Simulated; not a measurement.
# LuPt, PBE: a self-consistent calculation at fixed positions

Program: an electronic-structure code (development build), plane waves with its own PAW datasets. The cell is a known structure type with other elements put in, at an estimated volume. It was generated, and needn't be a real material.

## Input

Lengths are in Å, energies in eV and positions fractional. Keys for the starting density, mixing and convergence are left out.

```yaml
crystal:
  lattice:
    - [3.423526, 0.0, 0.0]
    - [0.0, 3.423526, 0.0]
    - [0.0, 0.0, 3.423526]
  atoms:
    - { symbol: Lu, position: [0.5, 0.5, 0.5] }
    - { symbol: Pt, position: [0.0, 0.0, 0.0] }
kpoints:
  mp_grid: { grid: [5, 5, 5], shift: [0.5, 0.5, 0.5] }
magnetization:
  spin_polarized: false
scf:
  occupations: { method: methfessel_paxton, width: 0.2004 }
  lower_state_search: "off"
hamiltonian:
  pseudopotentials: { kind: paw }
  xc: pbe
basis:
  ecutwfc: 420
```

## Result

- Free energy: -27258.0432 eV per cell, -13629.0216 eV per atom (its zero depends on the PAW datasets)
- Energy extrapolated to zero smearing: -27258.0432 eV per cell
- Valence electrons: 43
- k-points at the start of the run: 10
- Spin: not polarised

Electrons near each atom are the smooth valence density's integral over a sphere (radii in Å: Lu 1.40, Pt 1.40). The spheres may overlap, only waves up to 11 Å⁻¹ are summed, and the values aren't ionic charges.

| Atom | Electrons |
|---|---|
| Lu 1 | 22.94 |
| Pt 2 | 16.99 |

Long-wave Fourier components of the smooth valence density, as the integral over the cell of the density times exp(-iG·r), in electrons:

| h k l | d, Å | Re | Im |
|---|---|---|---|
| 0 0 1 | 3.424 | -6.25 | 0.00 |
| 0 1 0 | 3.424 | -6.25 | 0.00 |
| 1 0 0 | 3.424 | -6.25 | 0.00 |
| 0 1 1 | 2.421 | 23.4 | 0.00 |
| 0 1 -1 | 2.421 | 23.4 | 0.00 |
| 1 0 1 | 2.421 | 23.4 | 0.00 |
| 1 0 -1 | 2.421 | 23.4 | 0.00 |
| 1 1 0 | 2.421 | 23.4 | 0.00 |
| 1 -1 0 | 2.421 | 23.4 | 0.00 |
| 1 1 1 | 1.977 | -6.29 | 0.00 |
| 1 1 -1 | 1.977 | -6.29 | 0.00 |
| 1 -1 1 | 1.977 | -6.29 | 0.00 |
| 1 -1 -1 | 1.977 | -6.29 | 0.00 |
| 0 0 2 | 1.712 | 15.1 | 0.00 |

This state isn't known to be the ground state.
